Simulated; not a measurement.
# CeCu2Si2, PBE +U: a self-consistent calculation at fixed positions

Program: an electronic-structure code (development build), plane waves with its own PAW datasets. The cell is strained, with displaced atoms. It was generated, and needn't be a real material.

## Input

Lengths are in Å, energies in eV and positions fractional. Keys for the starting density, mixing and convergence are left out.

```yaml
crystal:
  lattice:
    - [0.002347, 4.128768, -0.005732]
    - [4.038195, 0.002347, -0.006648]
    - [2.028322, 2.072498, -4.926236]
  atoms:
    - { symbol: Ce, position: [0.971055, 0.983693, 0.02417] }
    - { symbol: Cu, position: [0.735859, 0.239961, 0.490448] }
    - { symbol: Cu, position: [0.213941, 0.721739, 0.53407] }
    - { symbol: Si, position: [0.373779, 0.346968, 0.270769] }
    - { symbol: Si, position: [0.553401, 0.624073, 0.772783] }
kpoints:
  mp_grid: { grid: [5, 5, 4], shift: [0.5, 0.5, 0.0] }
magnetization:
  spin_polarized: true
scf:
  occupations: { method: fermi_dirac }
hamiltonian:
  pseudopotentials: { kind: paw }
  xc: pbe
  hubbard:
    projectors: all-electron-ortho-atomic
    sites:
      - { species: Ce, l: f, u: 4.19, j: 0.65 }
      - { species: Cu, l: d, u: 6.51, j: 0.91 }
basis:
  ecutwfc: 420
```

## Result

- Free energy: -21097.9524 eV per cell, -4219.5905 eV per atom (its zero depends on the PAW datasets)
- Energy extrapolated to zero smearing: -21097.9233 eV per cell
- Valence electrons: 58
- k-points at the start of the run: 51
- Spin: collinear
- Total spin moment of the cell: about 1.0 μB

Electrons near each atom are the smooth valence density's integral over a sphere (radii in Å: Ce 1.40, Cu 1.40, Si 1.40). The spheres may overlap, only waves up to 11 Å⁻¹ are summed, and the values aren't ionic charges. The spin moments are the program's own, from other spheres that don't overlap.

| Atom | Electrons | Spin moment, μB |
|---|---|---|
| Ce 1 | 9.38 | 0.95 |
| Cu 2 | 18.89 | 0.00 |
| Cu 3 | 18.89 | 0.00 |
| Si 4 | 3.61 | 0.00 |
| Si 5 | 3.58 | 0.00 |

Long-wave Fourier components of the smooth valence density, as its integral over the cell times exp(-iG·r), in electrons:

| h k l | d, Å | Re | Im |
|---|---|---|---|
| 0 0 1 | 4.920 | -25.6 | 1.36 |
| 1 0 1 | 3.811 | 6.61 | 0.18 |
| 1 0 0 | 3.803 | 5.43 | 0.79 |
| 0 1 1 | 3.740 | 0.96 | -0.29 |
| 0 1 0 | 3.732 | 2.12 | 0.21 |
| 1 1 1 | 2.889 | -22.1 | -4.84 |
| 1 -1 0 | 2.885 | -22.7 | -0.48 |
| 1 0 2 | 2.572 | -1.14 | -0.47 |
| 1 0 -1 | 2.565 | -1.66 | 0.02 |
| 0 1 2 | 2.550 | 9.75 | -0.99 |
| 0 1 -1 | 2.542 | 9.13 | 2.04 |
| 1 1 2 | 2.496 | 29.0 | 3.18 |
| 1 -1 -1 | 2.489 | 29.4 | 3.79 |
| 1 -1 1 | 2.488 | 29.0 | -1.27 |

This state isn't known to be the ground state. An open f shell has many self-consistent states, and a run often ends in a higher one.
